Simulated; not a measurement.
# O4K2Mn2, a composed functional: a self-consistent calculation at fixed positions

Program: an electronic-structure code (development build), plane waves with its own PAW datasets. The cell is a known structure type with other elements put in, at an estimated volume. It was generated, and needn't be a real material.

## Input

Lengths are in Å, energies in eV and positions fractional. Keys for the starting density, mixing and convergence are left out.

```yaml
crystal:
  lattice:
    - [5.273227, 0.0, 0.0]
    - [0.0, 3.152881, 0.0]
    - [0.0, 0.0, 6.975695]
  atoms:
    - { symbol: O, position: [0.25, 0.75, 0.875] }
    - { symbol: O, position: [0.75, 0.25, 0.125] }
    - { symbol: K, position: [0.25, 0.25, 0.125] }
    - { symbol: K, position: [0.75, 0.75, 0.875] }
    - { symbol: Mn, position: [0.25, 0.25, 0.625] }
    - { symbol: Mn, position: [0.75, 0.75, 0.375] }
    - { symbol: O, position: [0.25, 0.75, 0.375] }
    - { symbol: O, position: [0.75, 0.25, 0.625] }
kpoints:
  mp_grid: { grid: [4, 6, 3], shift: [0.0, 0.0, 0.0] }
magnetization:
  spin_polarized: false
scf:
  occupations: { method: fermi_dirac }
  lower_state_search: "off"
hamiltonian:
  pseudopotentials: { kind: paw }
  xc: { exchange: { b88: 0.63, slater: 0.37 }, correlation: vwn5 }
basis:
  ecutwfc: 420
```

## Result

- Free energy: -13141.4244 eV per cell, -1642.6780 eV per atom (its zero depends on the PAW datasets)
- Energy extrapolated to zero smearing: -13141.1446 eV per cell
- Valence electrons: 72
- k-points at the start of the run: 24
- Spin: not polarised

Electrons near each atom are the smooth valence density's integral over a sphere (radii in Å: O 0.95, K 1.40, Mn 1.40). The spheres may overlap, only waves up to 11 Å⁻¹ are summed, and the values aren't ionic charges.

| Atom | Electrons |
|---|---|
| O 1 | 5.48 |
| O 2 | 5.48 |
| K 3 | 8.12 |
| K 4 | 8.12 |
| Mn 5 | 13.75 |
| Mn 6 | 13.75 |
| O 7 | 5.46 |
| O 8 | 5.46 |

Long-wave Fourier components of the smooth valence density, as the integral over the cell of the density times exp(-iG·r), in electrons:

| h k l | d, Å | Re | Im |
|---|---|---|---|
| 0 0 1 | 6.976 | -8.17 | 0.00 |
| 1 0 1 | 4.207 | 7.86 | 0.00 |
| 1 0 -1 | 4.207 | -7.86 | 0.00 |
| 0 0 2 | 3.488 | -0.05 | 0.00 |
| 1 0 2 | 2.909 | -12.5 | 0.00 |
| 1 0 -2 | 2.909 | 12.5 | 0.00 |
| 0 1 1 | 2.873 | 7.11 | 0.00 |
| 0 1 -1 | 2.873 | -7.11 | 0.00 |
| 1 1 0 | 2.706 | -12.0 | 0.00 |
| 1 -1 0 | 2.706 | 12.0 | 0.00 |
| 2 0 0 | 2.637 | -44.1 | 0.00 |
| 1 1 1 | 2.523 | 7.02 | 0.00 |
| 1 1 -1 | 2.523 | 7.02 | 0.00 |
| 1 -1 1 | 2.523 | -7.02 | 0.00 |

This state isn't known to be the ground state. Spin polarisation was switched off, and a magnetic state may lie much lower.
